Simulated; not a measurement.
# F12Lu2Pt, a composed functional: a self-consistent calculation at fixed positions

Program: an electronic-structure code (development build), plane waves with its own PAW datasets. The cell is a known structure type with other elements put in, at an estimated volume. It was generated, and needn't be a real material.

## Input

Lengths are in Å, energies in eV and positions fractional. Keys for the starting density, mixing and convergence are left out.

```yaml
crystal:
  lattice:
    - [9.145387, 0.0, 0.0]
    - [-1.357408, 2.905784, 4.554289]
    - [-0.140346, -2.620521, 4.554289]
  atoms:
    - { symbol: F, position: [0.1305, 0.73, 0.2429] }
    - { symbol: F, position: [0.8695, 0.27, 0.7571] }
    - { symbol: F, position: [0.2028, 0.2856, 0.628] }
    - { symbol: F, position: [0.7972, 0.7144, 0.372] }
    - { symbol: F, position: [0.436, 0.7349, 0.2823] }
    - { symbol: F, position: [0.564, 0.2651, 0.7177] }
    - { symbol: F, position: [0.3712, 0.2704, 0.2008] }
    - { symbol: F, position: [0.6288, 0.7296, 0.7992] }
    - { symbol: F, position: [0.081, 0.258, 0.1814] }
    - { symbol: F, position: [0.919, 0.742, 0.8186] }
    - { symbol: Lu, position: [0.2694, 0.5109, 0.2237] }
    - { symbol: Lu, position: [0.7306, 0.4891, 0.7763] }
    - { symbol: F, position: [0.2775, 0.7342, 0.8237] }
    - { symbol: F, position: [0.7225, 0.2658, 0.1763] }
    - { symbol: Pt, position: [0.0, 0.0, 0.0] }
kpoints:
  mp_grid: { grid: [2, 4, 4], shift: [0.5, 0.0, 0.5] }
magnetization:
  spin_polarized: false
scf:
  occupations: { method: fermi_dirac, width: 0.0733 }
  lower_state_search: "off"
hamiltonian:
  pseudopotentials: { kind: paw }
  xc:
    exchange: { pbe: { weight: 1.0, kappa: 0.634, mu: 0.1866 } }
    correlation: pbe
basis:
  ecutwfc: 420
```

## Result

- Free energy: -51481.0013 eV per cell, -3432.0668 eV per atom (its zero depends on the PAW datasets)
- Energy extrapolated to zero smearing: -51480.8075 eV per cell
- Valence electrons: 152
- k-points at the start of the run: 16
- Spin: not polarised

Electrons near each atom are the smooth valence density's integral over a sphere (radii in Å: F 0.96, Lu 1.40, Pt 1.40). The spheres may overlap, only waves up to 11 Å⁻¹ are summed, and the values aren't ionic charges.

| Atom | Electrons |
|---|---|
| F 1 | 6.70 |
| F 2 | 6.70 |
| F 3 | 6.66 |
| F 4 | 6.66 |
| F 5 | 6.69 |
| F 6 | 6.69 |
| F 7 | 6.69 |
| F 8 | 6.69 |
| F 9 | 6.70 |
| F 10 | 6.70 |
| Lu 11 | 24.52 |
| Lu 12 | 24.52 |
| F 13 | 6.67 |
| F 14 | 6.67 |
| Pt 15 | 16.51 |

Long-wave Fourier components of the smooth valence density, as its integral over the cell times exp(-iG·r), in electrons:

| h k l | d, Å | Re | Im |
|---|---|---|---|
| 1 0 0 | 8.828 | 11.5 | 0.00 |
| 0 1 0 | 4.790 | -36.6 | 0.00 |
| 1 -1 0 | 4.761 | 16.7 | 0.00 |
| 0 0 1 | 4.659 | 24.7 | 0.00 |
| 0 1 1 | 4.554 | 9.53 | 0.00 |
| 2 0 0 | 4.414 | -34.2 | 0.00 |
| 1 -1 -1 | 4.324 | -33.1 | 0.00 |
| 1 0 1 | 4.297 | -34.0 | 0.00 |
| 1 0 -1 | 3.964 | 59.6 | 0.00 |
| 1 1 1 | 3.818 | 58.9 | 0.00 |
| 1 1 0 | 3.815 | 19.3 | 0.00 |
| 2 -1 0 | 3.771 | 58.2 | 0.00 |
| 2 -1 -1 | 3.442 | 25.0 | 0.00 |
| 2 0 1 | 3.372 | 16.8 | 0.00 |

This state isn't known to be the ground state.
